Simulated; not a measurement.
# In3Ag12, LDA: a self-consistent calculation at fixed positions

Program: an electronic-structure code (development build), plane waves with its own PAW datasets. The cell is a known structure type with other elements put in, at an estimated volume. It was generated, and needn't be a real material.

## Input

Lengths are in Å, energies in eV and positions fractional. Keys for the starting density, mixing and convergence are left out.

```yaml
crystal:
  lattice:
    - [6.015222, 0.0, 0.0]
    - [3.007611, -10.154638, 0.0]
    - [1.071634, 0.0, -5.863635]
  atoms:
    - { symbol: In, position: [0.28855, 0.2735, 0.1911] }
    - { symbol: In, position: [0.56205, 0.7265, 0.1911] }
    - { symbol: Ag, position: [0.2655, 0.0, 0.0048] }
    - { symbol: In, position: [0.7728, 0.0, 0.8505] }
    - { symbol: Ag, position: [0.6177, 0.0, 0.3647] }
    - { symbol: Ag, position: [0.8149, 0.2366, 0.0771] }
    - { symbol: Ag, position: [0.0515, 0.7634, 0.0771] }
    - { symbol: Ag, position: [0.4526, 0.2454, 0.6757] }
    - { symbol: Ag, position: [0.698, 0.7546, 0.6757] }
    - { symbol: Ag, position: [0.0236, 0.153, 0.5442] }
    - { symbol: Ag, position: [0.1766, 0.847, 0.5442] }
    - { symbol: Ag, position: [0.8379, 0.4672, 0.4379] }
    - { symbol: Ag, position: [0.3051, 0.5328, 0.4379] }
    - { symbol: Ag, position: [0.9929, 0.4924, 0.924] }
    - { symbol: Ag, position: [0.4853, 0.5076, 0.924] }
kpoints:
  mp_grid: { grid: [3, 2, 3], shift: [0.5, 0.0, 0.5] }
magnetization:
  spin_polarized: false
scf:
  occupations: { method: fermi_dirac, width: 0.0888 }
  lower_state_search: "off"
hamiltonian:
  pseudopotentials: { kind: paw }
  xc: lda
basis:
  ecutwfc: 420
```

## Result

- Free energy: -105862.3925 eV per cell, -7057.4928 eV per atom (its zero depends on the PAW datasets)
- Energy extrapolated to zero smearing: -105862.3234 eV per cell
- Valence electrons: 267
- k-points at the start of the run: 10
- Spin: not polarised

Electrons near each atom are the smooth valence density's integral over a sphere (radii in Å: In 1.40, Ag 1.40). The spheres may overlap, only waves up to 11 Å⁻¹ are summed, and the values aren't ionic charges.

| Atom | Electrons |
|---|---|
| In 1 | 11.35 |
| In 2 | 11.35 |
| Ag 3 | 17.85 |
| In 4 | 11.41 |
| Ag 5 | 17.85 |
| Ag 6 | 17.86 |
| Ag 7 | 17.86 |
| Ag 8 | 17.86 |
| Ag 9 | 17.85 |
| Ag 10 | 17.89 |
| Ag 11 | 17.88 |
| Ag 12 | 17.86 |
| Ag 13 | 17.85 |
| Ag 14 | 17.87 |
| Ag 15 | 17.87 |

Long-wave Fourier components of the smooth valence density, as its integral over the cell times exp(-iG·r), in electrons:

| h k l | d, Å | Re | Im |
|---|---|---|---|
| 0 1 0 | 10.155 | -2.04 | 0.00 |
| 0 0 1 | 5.864 | 1.06 | 1.62 |
| 1 0 0 | 5.681 | 3.26 | 0.18 |
| 1 1 0 | 5.681 | 3.25 | 0.18 |
| 0 1 1 | 5.078 | -4.76 | 0.41 |
| 0 1 -1 | 5.078 | -4.77 | -0.41 |
| 0 2 0 | 5.077 | 9.51 | 0.00 |
| 1 0 1 | 4.485 | -0.17 | -0.81 |
| 1 1 1 | 4.485 | -0.19 | -0.79 |
| 1 2 0 | 4.455 | -0.95 | -1.15 |
| 1 -1 0 | 4.455 | -0.95 | -1.15 |
| 0 2 1 | 3.838 | 2.45 | -0.25 |
| 0 2 -1 | 3.838 | 2.45 | 0.26 |
| 1 2 1 | 3.804 | 5.27 | 8.34 |

This state isn't known to be the ground state.
